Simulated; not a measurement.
# NH, r2SCAN: a self-consistent calculation at fixed positions

Program: an electronic-structure code (development build), plane waves with its own PAW datasets. The system is an isolated atom, molecule or cluster in a periodic box.

## Input

Lengths are in Å, energies in eV and positions fractional. Keys for the starting density, mixing and convergence are left out.

```yaml
crystal:
  lattice:
    - [9.558607, 0.0, 0.0]
    - [0.0, 9.949684, 0.0]
    - [0.0, 0.0, 9.504677]
  atoms:
    - { symbol: "N", position: [0.536808944, 0.53604222, 0.509688774], spin: 2.0 }
    - { symbol: H, position: [0.463191056, 0.46395778, 0.490311226] }
kpoints:
  mp_grid: { grid: [1, 1, 1], shift: [0.0, 0.0, 0.0] }
magnetization:
  spin_polarized: true
scf:
  occupations: { method: fermi_dirac }
hamiltonian:
  pseudopotentials: { kind: paw }
  xc: r2scan
basis:
  ecutwfc: 500
```

## Result

- Free energy: -397.3009 eV per cell, -198.6504 eV per atom (its zero depends on the PAW datasets)
- Energy extrapolated to zero smearing: -397.3009 eV per cell
- Valence electrons: 6
- k-points at the start of the run: 1
- Spin: collinear
- Total spin moment of the cell: about 2.0 μB

Electrons near each atom are the smooth valence density's integral over a sphere (radii in Å: N 1.02, H 0.66). The spheres may overlap, only waves up to 11 Å⁻¹ are summed, and the values aren't ionic charges. The spin moments are the program's own, from other spheres that don't overlap.

| Atom | Electrons | Spin moment, μB |
|---|---|---|
| N 1 | 4.51 | 0.50 |
| H 2 | 0.97 | -0.01 |

Long-wave Fourier components of the smooth valence density, as its integral over the cell times exp(-iG·r), in electrons:

| h k l | d, Å | Re | Im |
|---|---|---|---|
| 0 1 0 | 9.950 | -5.58 | 0.99 |
| 1 0 0 | 9.559 | -5.56 | 1.00 |
| 0 0 1 | 9.505 | -5.71 | 0.27 |
| 1 1 0 | 6.893 | 4.87 | -1.83 |
| 1 -1 0 | 6.893 | 5.49 | -0.02 |
| 0 1 1 | 6.873 | 5.24 | -1.18 |
| 0 1 -1 | 6.873 | 5.40 | -0.69 |
| 1 0 1 | 6.740 | 5.21 | -1.20 |
| 1 0 -1 | 6.740 | 5.38 | -0.71 |
| 1 1 1 | 5.580 | -4.49 | 1.95 |
| 1 1 -1 | 5.580 | -4.80 | 1.53 |
| 1 -1 1 | 5.580 | -5.23 | 0.26 |
| 1 -1 -1 | 5.580 | -5.24 | -0.22 |
| 0 2 0 | 4.975 | 4.52 | -1.66 |

This state isn't known to be the ground state.
